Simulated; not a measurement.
# Si2Cu2Lu2, r2SCAN: a self-consistent calculation at fixed positions

Program: an electronic-structure code (development build), plane waves with its own PAW datasets. The cell is strained, with displaced atoms. It was generated, and needn't be a real material.

## Input

Lengths are in Å, energies in eV and positions fractional. Keys for the starting density, mixing and convergence are left out.

```yaml
crystal:
  lattice:
    - [2.016366, 3.508842, -0.001714]
    - [-2.081579, 3.546492, 0.035149]
    - [-0.062836, 0.032905, 6.944123]
  atoms:
    - { symbol: Si, position: [0.419271, 0.311273, 0.749173] }
    - { symbol: Si, position: [0.653483, 0.672608, 0.24126] }
    - { symbol: Cu, position: [0.332067, 0.341721, 0.216653] }
    - { symbol: Cu, position: [0.67663, 0.692322, 0.75228] }
    - { symbol: Lu, position: [0.948541, 0.033017, 0.98686] }
    - { symbol: Lu, position: [0.06557, 0.058019, 0.490189] }
kpoints:
  mp_grid: { grid: [5, 5, 3], shift: [0.5, 0.0, 0.0] }
magnetization:
  spin_polarized: false
scf:
  occupations: { method: fermi_dirac }
  lower_state_search: "off"
hamiltonian:
  pseudopotentials: { kind: paw }
  xc: r2scan
basis:
  ecutwfc: 500
```

## Result

- Free energy: -44030.9245 eV per cell, -7338.4874 eV per atom (its zero depends on the PAW datasets)
- Energy extrapolated to zero smearing: -44030.9026 eV per cell
- Valence electrons: 96
- k-points at the start of the run: 38
- Spin: not polarised

Electrons near each atom are the smooth valence density's integral over a sphere (radii in Å: Si 1.40, Cu 1.40, Lu 1.40). The spheres may overlap, only waves up to 11 Å⁻¹ are summed, and the values aren't ionic charges.

| Atom | Electrons |
|---|---|
| Si 1 | 3.81 |
| Si 2 | 3.63 |
| Cu 3 | 18.96 |
| Cu 4 | 18.98 |
| Lu 5 | 23.07 |
| Lu 6 | 22.94 |

Long-wave Fourier components of the smooth valence density, as the integral over the cell of the density times exp(-iG·r), in electrons:

| h k l | d, Å | Re | Im |
|---|---|---|---|
| 0 0 1 | 6.943 | 4.14 | 0.88 |
| 0 1 0 | 3.571 | 20.5 | -9.21 |
| 1 1 0 | 3.527 | 13.2 | -8.40 |
| 1 0 0 | 3.515 | 17.8 | -0.55 |
| 0 0 2 | 3.471 | 3.96 | -0.68 |
| 0 1 1 | 3.202 | -25.0 | 3.56 |
| 1 1 1 | 3.156 | 23.8 | 14.7 |
| 0 1 -1 | 3.150 | 22.9 | -2.92 |
| 1 0 -1 | 3.150 | 24.2 | 9.70 |
| 1 1 -1 | 3.133 | -17.1 | 19.2 |
| 1 0 1 | 3.123 | -26.3 | 10.7 |
| 0 1 2 | 2.515 | 37.0 | -3.65 |
| 1 1 2 | 2.486 | 46.4 | -3.81 |
| 1 0 -2 | 2.483 | 45.6 | -9.28 |

This state isn't known to be the ground state.
